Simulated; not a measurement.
# Cr2Al4O8, a composed functional: a self-consistent calculation at fixed positions

Program: an electronic-structure code (development build), plane waves with its own PAW datasets. The cell is a known structure type with other elements put in, at an estimated volume. It was generated, and needn't be a real material.

## Input

Lengths are in Å, energies in eV and positions fractional. Keys for the starting density, mixing and convergence are left out.

```yaml
crystal:
  lattice:
    - [0.0, 3.99423924, 3.99423924]
    - [3.99423924, 0.0, 3.99423924]
    - [3.99423924, 3.99423924, 0.0]
  atoms:
    - { symbol: Cr, position: [0.0, 0.0, 0.0] }
    - { symbol: Cr, position: [0.25, 0.25, 0.25] }
    - { symbol: Al, position: [0.625, 0.625, 0.625] }
    - { symbol: Al, position: [0.125, 0.625, 0.625] }
    - { symbol: Al, position: [0.625, 0.625, 0.125] }
    - { symbol: Al, position: [0.625, 0.125, 0.625] }
    - { symbol: O, position: [0.3855, 0.3855, 0.3855] }
    - { symbol: O, position: [0.4065, 0.8645, 0.8645] }
    - { symbol: O, position: [0.3855, 0.3855, 0.8435] }
    - { symbol: O, position: [0.8645, 0.4065, 0.8645] }
    - { symbol: O, position: [0.8435, 0.3855, 0.3855] }
    - { symbol: O, position: [0.8645, 0.8645, 0.8645] }
    - { symbol: O, position: [0.3855, 0.8435, 0.3855] }
    - { symbol: O, position: [0.8645, 0.8645, 0.4065] }
kpoints:
  mp_grid: { grid: [4, 4, 4], shift: [0.0, 0.0, 0.0] }
magnetization:
  spin_polarized: false
scf:
  occupations: { method: fermi_dirac, width: 0.0916 }
  lower_state_search: "off"
hamiltonian:
  pseudopotentials: { kind: paw }
  xc: { exchange: { b88: 0.31, pbe: 0.69 }, correlation: pbesol }
basis:
  ecutwfc: 420
```

## Result

- Free energy: -13491.6924 eV per cell, -963.6923 eV per atom (its zero depends on the PAW datasets)
- Energy extrapolated to zero smearing: -13491.4607 eV per cell
- Valence electrons: 88
- k-points at the start of the run: 8
- Spin: not polarised

Electrons near each atom are the smooth valence density's integral over a sphere (radii in Å: Cr 1.40, Al 1.40, O 0.95). The spheres may overlap, only waves up to 11 Å⁻¹ are summed, and the values aren't ionic charges.

| Atom | Electrons |
|---|---|
| Cr 1 | 14.48 |
| Cr 2 | 14.48 |
| Al 3 | 3.86 |
| Al 4 | 3.86 |
| Al 5 | 3.86 |
| Al 6 | 3.86 |
| O 7 | 5.90 |
| O 8 | 5.90 |
| O 9 | 5.90 |
| O 10 | 5.90 |
| O 11 | 5.90 |
| O 12 | 5.90 |
| O 13 | 5.90 |
| O 14 | 5.90 |

Long-wave Fourier components of the smooth valence density, as its integral over the cell times exp(-iG·r), in electrons:

| h k l | d, Å | Re | Im |
|---|---|---|---|
| 0 0 1 | 4.612 | 6.56 | -6.56 |
| 0 1 0 | 4.612 | 6.56 | -6.56 |
| 1 0 0 | 4.612 | 6.56 | -6.56 |
| 1 1 1 | 4.612 | 6.56 | 6.56 |
| 1 2 1 | 2.824 | 18.8 | 0.00 |
| 2 1 1 | 2.824 | 18.8 | 0.00 |
| 0 1 -1 | 2.824 | 18.8 | 0.00 |
| 1 0 -1 | 2.824 | 18.8 | 0.00 |
| 1 1 2 | 2.824 | 18.8 | 0.00 |
| 1 -1 0 | 2.824 | 18.8 | 0.00 |
| 0 1 2 | 2.409 | 7.49 | 7.49 |
| 0 2 1 | 2.409 | 7.49 | 7.49 |
| 1 0 2 | 2.409 | 7.49 | 7.49 |
| 1 1 -1 | 2.409 | 7.49 | -7.49 |

This state isn't known to be the ground state.
